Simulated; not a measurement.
# In3Tb3Au3, r2SCAN: a self-consistent calculation at fixed positions

Program: an electronic-structure code (development build), plane waves with its own PAW datasets. The cell is strained, with displaced atoms. It was generated, and needn't be a real material.

## Input

Lengths are in Å, energies in eV and positions fractional. Keys for the starting density, mixing and convergence are left out.

```yaml
crystal:
  lattice:
    - [3.812569, 6.680898, -0.025687]
    - [-3.758288, 6.649559, -0.028085]
    - [0.001232, -0.015949, 3.959261]
  atoms:
    - { symbol: In, position: [0.246974, 0.746446, 0.013654] }
    - { symbol: In, position: [0.760097, 0.99171, 0.995083] }
    - { symbol: In, position: [0.99399, 0.24148, 0.97235] }
    - { symbol: Tb, position: [0.5664, 0.400259, 0.46371] }
    - { symbol: Tb, position: [0.418462, 0.007346, 0.483799] }
    - { symbol: Tb, position: [0.990385, 0.584435, 0.474928] }
    - { symbol: Au, position: [0.000521, 0.010708, 0.492693] }
    - { symbol: Au, position: [0.344915, 0.328881, 0.009067] }
    - { symbol: Au, position: [0.669713, 0.668913, 0.026838] }
kpoints:
  mp_grid: { grid: [3, 3, 5], shift: [0.0, 0.0, 0.0] }
magnetization:
  spin_polarized: false
scf:
  occupations: { method: methfessel_paxton, width: 0.0607 }
hamiltonian:
  pseudopotentials: { kind: paw }
  xc: r2scan
basis:
  ecutwfc: 500
```

## Result

- Free energy: -86186.6327 eV per cell, -9576.2925 eV per atom (its zero depends on the PAW datasets)
- Energy extrapolated to zero smearing: -86186.6394 eV per cell
- Valence electrons: 153
- k-points at the start of the run: 23
- Spin: not polarised

Electrons near each atom are the smooth valence density's integral over a sphere (radii in Å: In 1.40, Tb 1.40, Au 1.40). The spheres may overlap, only waves up to 11 Å⁻¹ are summed, and the values aren't ionic charges.

| Atom | Electrons |
|---|---|
| In 1 | 11.60 |
| In 2 | 11.63 |
| In 3 | 11.65 |
| Tb 4 | 16.84 |
| Tb 5 | 16.80 |
| Tb 6 | 16.80 |
| Au 7 | 18.14 |
| Au 8 | 18.07 |
| Au 9 | 17.99 |

Long-wave Fourier components of the smooth valence density, as the integral over the cell of the density times exp(-iG·r), in electrons:

| h k l | d, Å | Re | Im |
|---|---|---|---|
| 1 1 0 | 6.665 | -0.82 | 3.50 |
| 1 0 0 | 6.606 | -1.65 | 0.77 |
| 0 1 0 | 6.560 | 1.03 | -2.77 |
| 0 0 1 | 3.959 | 0.87 | -9.55 |
| 2 1 0 | 3.846 | 16.4 | -1.41 |
| 1 2 0 | 3.818 | 17.8 | -13.0 |
| 1 -1 0 | 3.785 | 18.0 | -8.89 |
| 1 1 -1 | 3.416 | -7.12 | -0.98 |
| 1 0 -1 | 3.401 | -8.66 | -2.84 |
| 0 1 -1 | 3.397 | -11.2 | -1.26 |
| 1 1 1 | 3.392 | -5.29 | -0.07 |
| 1 0 1 | 3.391 | -6.83 | 5.37 |
| 0 1 1 | 3.383 | -5.90 | 6.61 |
| 2 2 0 | 3.332 | 17.6 | 3.63 |

This state isn't known to be the ground state. Spin polarisation was switched off, and a magnetic state may lie much lower.
